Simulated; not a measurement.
# Si4Mn2, a composed functional: a self-consistent calculation at fixed positions

Program: an electronic-structure code (development build), plane waves with its own PAW datasets. The cell is a known structure type with other elements put in, at an estimated volume. It was generated, and needn't be a real material.

## Input

Lengths are in Å, energies in eV and positions fractional. Keys for the starting density, mixing and convergence are left out.

```yaml
crystal:
  lattice:
    - [3.47980631, 0.0, 0.0]
    - [0.0, 3.47980631, 0.0]
    - [0.0, 0.0, 7.30282324]
  atoms:
    - { symbol: Si, position: [0.0, 0.0, 0.0] }
    - { symbol: Si, position: [0.5, 0.5, 0.0] }
    - { symbol: Si, position: [0.5, 0.0, 0.64] }
    - { symbol: Si, position: [0.0, 0.5, 0.36] }
    - { symbol: Mn, position: [0.5, 0.0, 0.28], spin: 4.5 }
    - { symbol: Mn, position: [0.0, 0.5, 0.72], spin: -4.5 }
kpoints:
  mp_grid: { grid: [5, 5, 3], shift: [0, 0, 0] }
magnetization:
  spin_polarized: true
scf:
  occupations: { method: fermi_dirac }
hamiltonian:
  pseudopotentials: { kind: paw }
  xc:
    exchange: pbe
    correlation: pbe
    exx: { coeff: 0.342, omega: 0.287 }
basis:
  ecutwfc: 420
```

## Result

- Free energy: -10339.8598 eV per cell, -1723.3100 eV per atom (its zero depends on the PAW datasets)
- Energy extrapolated to zero smearing: -10339.8376 eV per cell
- Valence electrons: 46
- k-points at the start of the run: 12
- Spin: collinear
- Total spin moment of the cell: about 0.0 μB

Electrons near each atom are the smooth valence density's integral over a sphere (radii in Å: Si 1.40, Mn 1.40). The spheres may overlap, only waves up to 11 Å⁻¹ are summed, and the values aren't ionic charges. The spin moments are the program's own, from other spheres that don't overlap.

| Atom | Electrons | Spin moment, μB |
|---|---|---|
| Si 1 | 3.62 | 0.00 |
| Si 2 | 3.62 | 0.00 |
| Si 3 | 3.31 | 0.20 |
| Si 4 | 3.31 | -0.20 |
| Mn 5 | 14.50 | 3.71 |
| Mn 6 | 14.50 | -3.71 |

Long-wave Fourier components of the smooth valence density, as its integral over the cell times exp(-iG·r), in electrons:

| h k l | d, Å | Re | Im |
|---|---|---|---|
| 0 0 1 | 7.303 | -2.92 | 0.00 |
| 0 0 2 | 3.651 | -18.6 | 0.00 |
| 0 1 1 | 3.141 | 0.00 | -19.1 |
| 0 1 -1 | 3.141 | 0.00 | 19.1 |
| 1 0 1 | 3.141 | 0.00 | 19.1 |
| 1 0 -1 | 3.141 | 0.00 | -19.1 |
| 0 1 2 | 2.519 | 0.00 | 5.73 |
| 0 1 -2 | 2.519 | 0.00 | -5.73 |
| 1 0 2 | 2.519 | 0.00 | -5.73 |
| 1 0 -2 | 2.519 | 0.00 | 5.73 |
| 1 1 0 | 2.461 | -18.0 | 0.00 |
| 1 -1 0 | 2.461 | -18.0 | 0.00 |
| 0 0 3 | 2.434 | 11.4 | 0.00 |
| 1 1 1 | 2.332 | 4.21 | 0.00 |

This state isn't known to be the ground state.
